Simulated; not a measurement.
# Mg3Tl3Ce3, PBE: a self-consistent calculation at fixed positions

Program: an electronic-structure code (development build), plane waves with its own PAW datasets. The cell is disordered. It was generated, and needn't be a real material.

## Input

Lengths are in Å, energies in eV and positions fractional. Keys for the starting density, mixing and convergence are left out.

```yaml
crystal:
  lattice:
    - [6.02715, -0.433565, -0.197347]
    - [0.380947, 6.17227, -1.23714]
    - [0.258546, -1.020138, 7.113408]
  atoms:
    - { symbol: Mg, position: [0.174142, 0.322979, 0.832424] }
    - { symbol: Mg, position: [0.697544, 0.182959, 0.221922] }
    - { symbol: Mg, position: [0.041469, 0.669727, 0.695308] }
    - { symbol: Tl, position: [0.858959, 0.104404, 0.554252] }
    - { symbol: Tl, position: [0.281238, 0.396267, 0.225865] }
    - { symbol: Tl, position: [0.549547, 0.063672, 0.837647] }
    - { symbol: Ce, position: [0.542726, 0.531869, 0.629669] }
    - { symbol: Ce, position: [0.787185, 0.625786, 0.097377] }
    - { symbol: Ce, position: [0.346519, 0.929401, 0.406702] }
kpoints:
  mp_grid: { grid: [3, 3, 3], shift: [0.0, 0.0, 0.0] }
magnetization:
  spin_polarized: false
scf:
  occupations: { method: fermi_dirac }
  lower_state_search: "off"
hamiltonian:
  pseudopotentials: { kind: paw }
  xc: pbe
basis:
  ecutwfc: 420
```

## Result

- Free energy: -59828.6081 eV per cell, -6647.6231 eV per atom (its zero depends on the PAW datasets)
- Energy extrapolated to zero smearing: -59828.1501 eV per cell
- Valence electrons: 105
- k-points at the start of the run: 14
- Spin: not polarised

Electrons near each atom are the smooth valence density's integral over a sphere (radii in Å: Mg 1.40, Tl 1.40, Ce 1.40). The spheres may overlap, only waves up to 11 Å⁻¹ are summed, and the values aren't ionic charges.

| Atom | Electrons |
|---|---|
| Mg 1 | 9.06 |
| Mg 2 | 9.06 |
| Mg 3 | 8.90 |
| Tl 4 | 11.47 |
| Tl 5 | 11.41 |
| Tl 6 | 11.45 |
| Ce 7 | 9.43 |
| Ce 8 | 9.32 |
| Ce 9 | 9.37 |

Long-wave Fourier components of the smooth valence density, as its integral over the cell times exp(-iG·r), in electrons:

| h k l | d, Å | Re | Im |
|---|---|---|---|
| 0 0 1 | 6.786 | -6.85 | 5.96 |
| 1 0 0 | 6.045 | -7.83 | 3.09 |
| 0 1 0 | 5.952 | -1.75 | -13.7 |
| 0 1 -1 | 5.458 | -4.97 | -5.67 |
| 1 0 1 | 4.544 | -0.91 | 7.04 |
| 1 0 -1 | 4.484 | -3.27 | -4.42 |
| 1 1 0 | 4.243 | -7.16 | 15.8 |
| 1 -1 0 | 4.239 | -6.28 | 6.01 |
| 1 -1 1 | 4.071 | 1.35 | -5.70 |
| 1 1 -1 | 4.032 | -19.7 | 10.5 |
| 0 1 1 | 3.883 | -12.3 | -3.04 |
| 0 1 -2 | 3.485 | 1.91 | -7.58 |
| 0 0 2 | 3.393 | -17.7 | -6.63 |
| 1 1 1 | 3.279 | -21.1 | -1.99 |

This state isn't known to be the ground state.
